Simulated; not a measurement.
# CO2, PBE0: a self-consistent calculation at fixed positions

Program: an electronic-structure code (development build), plane waves with its own PAW datasets. The system is an isolated atom, molecule or cluster in a periodic box.

## Input

Lengths are in Å, energies in eV and positions fractional. Keys for the starting density, mixing and convergence are left out.

```yaml
crystal:
  lattice:
    - [9.497368, 0.0, 0.0]
    - [0.0, 9.407542, 0.0]
    - [0.0, 0.0, 9.059272]
  atoms:
    - { symbol: C, position: [0.503013947, 0.532025333, 0.555795183], spin: 0.3333 }
    - { symbol: O, position: [0.568750844, 0.568548004, 0.444204817], spin: 0.3333 }
    - { symbol: O, position: [0.431249156, 0.431451996, 0.55183477], spin: 0.3333 }
kpoints:
  mp_grid: { grid: [1, 1, 1], shift: [0, 0, 0] }
magnetization:
  spin_polarized: true
scf:
  occupations: { method: fermi_dirac }
hamiltonian:
  pseudopotentials: { kind: paw }
  xc: pbe0
basis:
  ecutwfc: 420
total_charge: 1
```

## Result

- Free energy: -1371.4017 eV per cell, -457.1339 eV per atom (its zero depends on the PAW datasets)
- Energy extrapolated to zero smearing: -1371.4017 eV per cell
- Valence electrons: 15
- k-points at the start of the run: 1
- Spin: collinear
- Total spin moment of the cell: about 1.0 μB

Electrons near each atom are the smooth valence density's integral over a sphere (radii in Å: C 1.06, O 0.95). The spheres may overlap, only waves up to 11 Å⁻¹ are summed, and the values aren't ionic charges. The spin moments are the program's own, from other spheres that don't overlap.

| Atom | Electrons | Spin moment, μB |
|---|---|---|
| C 1 | 5.48 | -0.10 |
| O 2 | 5.63 | 0.43 |
| O 3 | 5.79 | 0.29 |

Long-wave Fourier components of the smooth valence density, as its integral over the cell times exp(-iG·r), in electrons:

| h k l | d, Å | Re | Im |
|---|---|---|---|
| 1 0 0 | 9.497 | -13.4 | 0.04 |
| 0 1 0 | 9.408 | -13.3 | 0.58 |
| 0 0 1 | 9.059 | -13.6 | 0.90 |
| 1 1 0 | 6.684 | 10.0 | -0.60 |
| 1 -1 0 | 6.684 | 13.8 | 0.52 |
| 1 0 1 | 6.555 | 13.6 | -0.89 |
| 1 0 -1 | 6.555 | 10.6 | 0.84 |
| 0 1 1 | 6.526 | 13.5 | -1.35 |
| 0 1 -1 | 6.526 | 10.7 | 0.34 |
| 1 1 1 | 5.378 | -11.6 | 1.34 |
| 1 1 -1 | 5.378 | -6.57 | -0.32 |
| 1 -1 1 | 5.378 | -12.7 | 0.34 |
| 1 -1 -1 | 5.378 | -12.4 | -1.26 |
| 2 0 0 | 4.749 | 9.32 | -0.07 |

This state isn't known to be the ground state.
